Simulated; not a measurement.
# Sn6Gd2, r2SCAN: a self-consistent calculation at fixed positions

Program: an electronic-structure code (development build), plane waves with its own PAW datasets. The cell is strained, with displaced atoms. It was generated, and needn't be a real material.

## Input

Lengths are in Å, energies in eV and positions fractional. Keys for the starting density, mixing and convergence are left out.

```yaml
crystal:
  lattice:
    - [-4.278887, 0.082307, 0.023999]
    - [0.083227, -4.38709, -0.163]
    - [-0.102348, 2.601497, 11.112591]
  atoms:
    - { symbol: Sn, position: [0.499521, 0.918888, 0.791708] }
    - { symbol: Sn, position: [0.017382, 0.237583, 0.532962] }
    - { symbol: Gd, position: [0.522968, 0.781014, 0.542057] }
    - { symbol: Sn, position: [0.479719, 0.109069, 0.321804] }
    - { symbol: Gd, position: [0.002805, 0.002171, 0.023135] }
    - { symbol: Sn, position: [0.972767, 0.650868, 0.262336] }
    - { symbol: Sn, position: [0.469486, 0.528832, 0.087651] }
    - { symbol: Sn, position: [0.989838, 0.376345, 0.788306] }
kpoints:
  mp_grid: { grid: [4, 4, 2], shift: [0.5, 0.0, 0.0] }
magnetization:
  spin_polarized: false
scf:
  occupations: { method: fermi_dirac }
  lower_state_search: standard
hamiltonian:
  pseudopotentials: { kind: paw }
  xc: r2scan
basis:
  ecutwfc: 500
```

## Result

- Free energy: -54909.6286 eV per cell, -6863.7036 eV per atom (its zero depends on the PAW datasets)
- Energy extrapolated to zero smearing: -54909.5127 eV per cell
- Valence electrons: 120
- k-points at the start of the run: 16
- Spin: not polarised

Electrons near each atom are the smooth valence density's integral over a sphere (radii in Å: Sn 1.40, Gd 1.40). The spheres may overlap, only waves up to 11 Å⁻¹ are summed, and the values aren't ionic charges.

| Atom | Electrons |
|---|---|
| Sn 1 | 12.38 |
| Sn 2 | 12.44 |
| Gd 3 | 16.00 |
| Sn 4 | 12.28 |
| Gd 5 | 15.89 |
| Sn 6 | 12.33 |
| Sn 7 | 12.38 |
| Sn 8 | 12.27 |

Long-wave Fourier components of the smooth valence density, as the integral over the cell of the density times exp(-iG·r), in electrons:

| h k l | d, Å | Re | Im |
|---|---|---|---|
| 0 0 1 | 11.008 | -1.49 | -1.67 |
| 0 0 2 | 5.504 | 4.09 | -4.74 |
| 0 1 -1 | 4.354 | -5.60 | -3.99 |
| 1 0 0 | 4.276 | 0.13 | -0.37 |
| 0 1 0 | 4.232 | 10.1 | 4.03 |
| 1 0 1 | 3.998 | 8.78 | -0.94 |
| 1 0 -1 | 3.974 | 11.4 | -3.13 |
| 0 1 -2 | 3.886 | 2.03 | -9.37 |
| 0 0 3 | 3.669 | -7.55 | -2.94 |
| 0 1 1 | 3.642 | 2.72 | 4.91 |
| 1 0 2 | 3.392 | 1.23 | -0.96 |
| 1 0 -2 | 3.362 | 2.73 | -2.52 |
| 0 1 -3 | 3.225 | 21.3 | -5.11 |
| 1 -1 1 | 3.112 | -9.54 | -20.3 |

This state isn't known to be the ground state. Spin polarisation was switched off, and a magnetic state may lie much lower.
